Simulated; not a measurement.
# Cl12Li2FeOs, r2SCAN: a self-consistent calculation at fixed positions

Program: an electronic-structure code (development build), plane waves with its own PAW datasets. The cell is a crystal's, with a point defect. It was generated, and needn't be a real material.

## Input

Lengths are in Å, energies in eV and positions fractional. Keys for the starting density, mixing and convergence are left out.

```yaml
crystal:
  lattice:
    - [3.102921, 5.322695, -0.059559]
    - [-3.116599, 5.330592, -0.083906]
    - [0.045711, -0.155506, 11.945341]
  atoms:
    - { symbol: Cl, position: [0.346828, 0.982117, 0.655896] }
    - { symbol: Cl, position: [0.708022, 0.340274, 0.641295] }
    - { symbol: Cl, position: [0.018075, 0.657776, 0.626008] }
    - { symbol: Cl, position: [0.715268, 0.969081, 0.851701] }
    - { symbol: Cl, position: [0.980006, 0.336469, 0.855403] }
    - { symbol: Cl, position: [0.294727, 0.687598, 0.865879] }
    - { symbol: Cl, position: [0.673617, 0.032073, 0.386782] }
    - { symbol: Cl, position: [0.36969, 0.627803, 0.371704] }
    - { symbol: Cl, position: [0.999144, 0.307181, 0.371507] }
    - { symbol: Cl, position: [0.368151, 0.095882, 0.140956] }
    - { symbol: Cl, position: [0.997008, 0.679016, 0.119491] }
    - { symbol: Cl, position: [0.653929, 0.299059, 0.112903] }
    - { symbol: Li, position: [0.656706, 0.651646, 0.727182] }
    - { symbol: Li, position: [0.365303, 0.336608, 0.267129] }
    - { symbol: Fe, position: [0.026091, 0.018164, 0.742641] }
    - { symbol: Os, position: [0.013705, 0.974723, 0.23486] }
kpoints:
  mp_grid: { grid: [4, 4, 2], shift: [0.0, 0.5, 0.5] }
magnetization:
  spin_polarized: false
scf:
  occupations: { method: fermi_dirac }
  lower_state_search: "off"
hamiltonian:
  pseudopotentials: { kind: paw }
  xc: r2scan
basis:
  ecutwfc: 500
```

## Result

- Free energy: -29304.0588 eV per cell, -1831.5037 eV per atom (its zero depends on the PAW datasets)
- Energy extrapolated to zero smearing: -29303.7004 eV per cell
- Valence electrons: 122
- k-points at the start of the run: 16
- Spin: not polarised

Electrons near each atom are the smooth valence density's integral over a sphere (radii in Å: Cl 1.28, Li 1.40, Fe 1.40, Os 1.40). The spheres may overlap, only waves up to 11 Å⁻¹ are summed, and the values aren't ionic charges.

| Atom | Electrons |
|---|---|
| Cl 1 | 6.19 |
| Cl 2 | 6.18 |
| Cl 3 | 6.05 |
| Cl 4 | 6.06 |
| Cl 5 | 6.12 |
| Cl 6 | 6.08 |
| Cl 7 | 6.05 |
| Cl 8 | 6.09 |
| Cl 9 | 6.08 |
| Cl 10 | 6.11 |
| Cl 11 | 6.13 |
| Cl 12 | 6.07 |
| Li 13 | 3.35 |
| Li 14 | 3.35 |
| Fe 15 | 15.55 |
| Os 16 | 14.15 |

Long-wave Fourier components of the smooth valence density, as its integral over the cell times exp(-iG·r), in electrons:

| h k l | d, Å | Re | Im |
|---|---|---|---|
| 0 0 1 | 11.942 | -0.25 | 3.38 |
| 0 0 2 | 5.971 | -39.0 | -3.62 |
| 0 1 0 | 5.376 | 24.1 | -3.43 |
| 1 0 0 | 5.365 | 25.2 | -0.73 |
| 1 1 0 | 5.325 | 25.4 | 1.77 |
| 0 1 -1 | 4.940 | 7.12 | -1.61 |
| 1 1 -1 | 4.912 | -14.2 | 2.10 |
| 1 0 -1 | 4.906 | 4.33 | -5.74 |
| 1 0 1 | 4.882 | -1.82 | 4.94 |
| 0 1 1 | 4.866 | -3.57 | 1.51 |
| 1 1 1 | 4.816 | 12.2 | 6.39 |
| 0 1 -2 | 4.036 | -22.5 | 3.58 |
| 1 1 -2 | 4.028 | -21.9 | 4.13 |
| 1 0 -2 | 4.004 | -20.4 | 6.07 |

This state isn't known to be the ground state.
